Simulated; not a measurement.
# Cr4Si2O8, PBE: a self-consistent calculation at fixed positions

Program: an electronic-structure code (development build), plane waves with its own PAW datasets. The cell matches entry 9006641 of the Crystallography Open Database, at 0.987 times its volume per atom.

## Input

Lengths are in Å, energies in eV and positions fractional. Keys for the starting density, mixing and convergence are left out.

```yaml
crystal:
  lattice:
    - [0.0, 5.55814691, 4.77146499]
    - [2.83783938, 0.0, 4.77146499]
    - [2.83783938, 5.55814691, 0.0]
  atoms:
    - { symbol: Cr, position: [0.48148, 0.48148, 0.76852], spin: 3.0 }
    - { symbol: Cr, position: [0.76852, 0.76852, 0.48148], spin: 3.0 }
    - { symbol: Cr, position: [0.51852, 0.51852, 0.23148], spin: 3.0 }
    - { symbol: Cr, position: [0.23148, 0.23148, 0.51852], spin: 3.0 }
    - { symbol: Si, position: [0.125, 0.125, 0.125] }
    - { symbol: Si, position: [0.875, 0.875, 0.875] }
    - { symbol: O, position: [0.3222, 0.1386, 0.7746] }
    - { symbol: O, position: [0.1386, 0.3222, 0.2646] }
    - { symbol: O, position: [0.2646, 0.7746, 0.1386] }
    - { symbol: O, position: [0.7746, 0.2646, 0.3222] }
    - { symbol: O, position: [0.6778, 0.8614, 0.2254] }
    - { symbol: O, position: [0.8614, 0.6778, 0.7354] }
    - { symbol: O, position: [0.7354, 0.2254, 0.8614] }
    - { symbol: O, position: [0.2254, 0.7354, 0.6778] }
kpoints:
  mp_grid: { grid: [4, 4, 4], shift: [0.0, 0.5, 0.5] }
magnetization:
  spin_polarized: true
scf:
  occupations: { method: cold, width: 0.1812 }
hamiltonian:
  pseudopotentials: { kind: paw }
  xc: pbe
basis:
  ecutwfc: 420
```

## Result

- Free energy: -19329.2512 eV per cell, -1380.6608 eV per atom (its zero depends on the PAW datasets)
- Energy extrapolated to zero smearing: -19329.2512 eV per cell
- Valence electrons: 112
- k-points at the start of the run: 32 (the crystal's symmetry wasn't imposed)
- Spin: collinear
- Total spin moment of the cell: about 0.0 μB

Electrons near each atom are the smooth valence density's integral over a sphere (radii in Å: Cr 1.40, Si 1.40, O 0.95). The spheres may overlap, only waves up to 11 Å⁻¹ are summed, and the values aren't ionic charges. The spin moments are the program's own, from other spheres that don't overlap.

| Atom | Electrons | Spin moment, μB |
|---|---|---|
| Cr 1 | 13.48 | -2.79 |
| Cr 2 | 13.48 | 2.79 |
| Cr 3 | 13.48 | 2.79 |
| Cr 4 | 13.48 | -2.79 |
| Si 5 | 7.30 | 0.00 |
| Si 6 | 7.30 | 0.00 |
| O 7 | 5.87 | -0.02 |
| O 8 | 5.87 | -0.02 |
| O 9 | 5.87 | 0.02 |
| O 10 | 5.87 | 0.02 |
| O 11 | 5.87 | 0.02 |
| O 12 | 5.87 | 0.02 |
| O 13 | 5.87 | -0.02 |
| O 14 | 5.87 | -0.02 |

Long-wave Fourier components of the smooth valence density, as its integral over the cell times exp(-iG·r), in electrons:

| h k l | d, Å | Re | Im |
|---|---|---|---|
| 0 0 1 | 4.467 | -14.3 | 0.00 |
| 0 1 0 | 4.467 | -14.3 | 0.00 |
| 1 0 0 | 4.467 | -14.3 | 0.00 |
| 1 1 1 | 4.467 | 14.3 | 0.00 |
| 0 1 -1 | 3.620 | -0.89 | 0.00 |
| 2 1 1 | 3.620 | 0.89 | 0.00 |
| 1 0 2 | 2.951 | 0.39 | 0.00 |
| 1 -1 1 | 2.951 | -0.39 | 0.00 |
| 2 0 1 | 2.951 | 0.39 | 0.00 |
| 2 1 2 | 2.951 | 0.39 | 0.00 |
| 2 0 2 | 2.779 | -25.5 | 0.00 |
| 1 1 -1 | 2.692 | 27.6 | 0.00 |
| 1 2 0 | 2.692 | -27.6 | 0.00 |
| 2 1 0 | 2.692 | -27.6 | 0.00 |

This state isn't known to be the ground state.
